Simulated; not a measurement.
# Co4O4H4F4, PBE +U: a self-consistent calculation at fixed positions

Program: an electronic-structure code (development build), plane waves with its own PAW datasets. The cell is a known structure type with other elements put in, at an estimated volume. It was generated, and needn't be a real material.

## Input

Lengths are in Å, energies in eV and positions fractional. Keys for the starting density, mixing and convergence are left out.

```yaml
crystal:
  lattice:
    - [9.92625531, 0.0, 0.0]
    - [0.0, 3.02067567, 0.0]
    - [0.0, 0.0, 4.57735414]
  atoms:
    - { symbol: Co, position: [0.13816, 0.75, 0.5313], spin: 3.0 }
    - { symbol: Co, position: [0.36184, 0.25, 0.0313], spin: -3.0 }
    - { symbol: Co, position: [0.63816, 0.75, 0.9687], spin: 3.0 }
    - { symbol: Co, position: [0.86184, 0.25, 0.4687], spin: -3.0 }
    - { symbol: O, position: [0.449, 0.75, 0.787], spin: 0.0 }
    - { symbol: O, position: [0.051, 0.25, 0.287], spin: 0.0 }
    - { symbol: O, position: [0.949, 0.75, 0.713], spin: 0.0 }
    - { symbol: O, position: [0.551, 0.25, 0.213], spin: 0.0 }
    - { symbol: H, position: [0.9394, 0.75, 0.9029], spin: 0.0 }
    - { symbol: H, position: [0.5606, 0.25, 0.4029], spin: 0.0 }
    - { symbol: H, position: [0.4394, 0.75, 0.5971], spin: 0.0 }
    - { symbol: H, position: [0.0606, 0.25, 0.0971], spin: 0.0 }
    - { symbol: F, position: [0.204, 0.25, 0.774], spin: 0.0 }
    - { symbol: F, position: [0.296, 0.75, 0.274], spin: 0.0 }
    - { symbol: F, position: [0.704, 0.25, 0.726], spin: 0.0 }
    - { symbol: F, position: [0.796, 0.75, 0.226], spin: 0.0 }
kpoints:
  mp_grid: { grid: [2, 6, 4], shift: [0.5, 0.5, 0.0] }
magnetization:
  spin_polarized: true
scf:
  occupations: { method: gaussian, width: 0.0166 }
hamiltonian:
  pseudopotentials: { kind: paw }
  xc: pbe
  hubbard:
    projectors: atomic
    sites: [{ species: Co, l: d, u: 5.95, j: 0.8 }]
basis:
  ecutwfc: 420
```

## Result

- Free energy: -26063.6483 eV per cell, -1628.9780 eV per atom (its zero depends on the PAW datasets)
- Energy extrapolated to zero smearing: -26063.6483 eV per cell
- Valence electrons: 124
- k-points at the start of the run: 9
- Spin: collinear
- Total spin moment of the cell: about 0.0 μB

Electrons near each atom are the smooth valence density's integral over a sphere (radii in Å: Co 1.39, O 0.95, H 0.66, F 0.96). The spheres may overlap, only waves up to 11 Å⁻¹ are summed, and the values aren't ionic charges. The spin moments are the program's own, from other spheres that don't overlap.

| Atom | Electrons | Spin moment, μB |
|---|---|---|
| Co 1 | 16.75 | 2.57 |
| Co 2 | 16.75 | -2.57 |
| Co 3 | 16.75 | 2.57 |
| Co 4 | 16.75 | -2.57 |
| O 5 | 6.02 | -0.01 |
| O 6 | 6.02 | 0.01 |
| O 7 | 6.02 | -0.01 |
| O 8 | 6.02 | 0.01 |
| H 9 | 1.34 | 0.00 |
| H 10 | 1.34 | 0.00 |
| H 11 | 1.34 | 0.00 |
| H 12 | 1.34 | 0.00 |
| F 13 | 6.80 | 0.02 |
| F 14 | 6.80 | -0.02 |
| F 15 | 6.80 | 0.02 |
| F 16 | 6.80 | -0.02 |

Long-wave Fourier components of the smooth valence density, as its integral over the cell times exp(-iG·r), in electrons:

| h k l | d, Å | Re | Im |
|---|---|---|---|
| 2 0 0 | 4.963 | -11.4 | 0.00 |
| 1 0 1 | 4.157 | -37.3 | 0.00 |
| 1 0 -1 | 4.157 | -37.3 | 0.00 |
| 2 0 1 | 3.365 | 10.3 | 0.00 |
| 2 0 -1 | 3.365 | -10.3 | 0.00 |
| 3 0 1 | 2.682 | 35.6 | 0.00 |
| 3 0 -1 | 2.682 | 35.6 | 0.00 |
| 2 1 0 | 2.580 | 23.4 | 0.00 |
| 2 -1 0 | 2.580 | -23.4 | 0.00 |
| 0 1 1 | 2.521 | -5.89 | 0.00 |
| 0 1 -1 | 2.521 | 5.89 | 0.00 |
| 4 0 0 | 2.482 | -30.2 | 0.00 |
| 1 1 1 | 2.444 | -35.3 | 0.00 |
| 1 1 -1 | 2.444 | -35.3 | 0.00 |

This state isn't known to be the ground state.
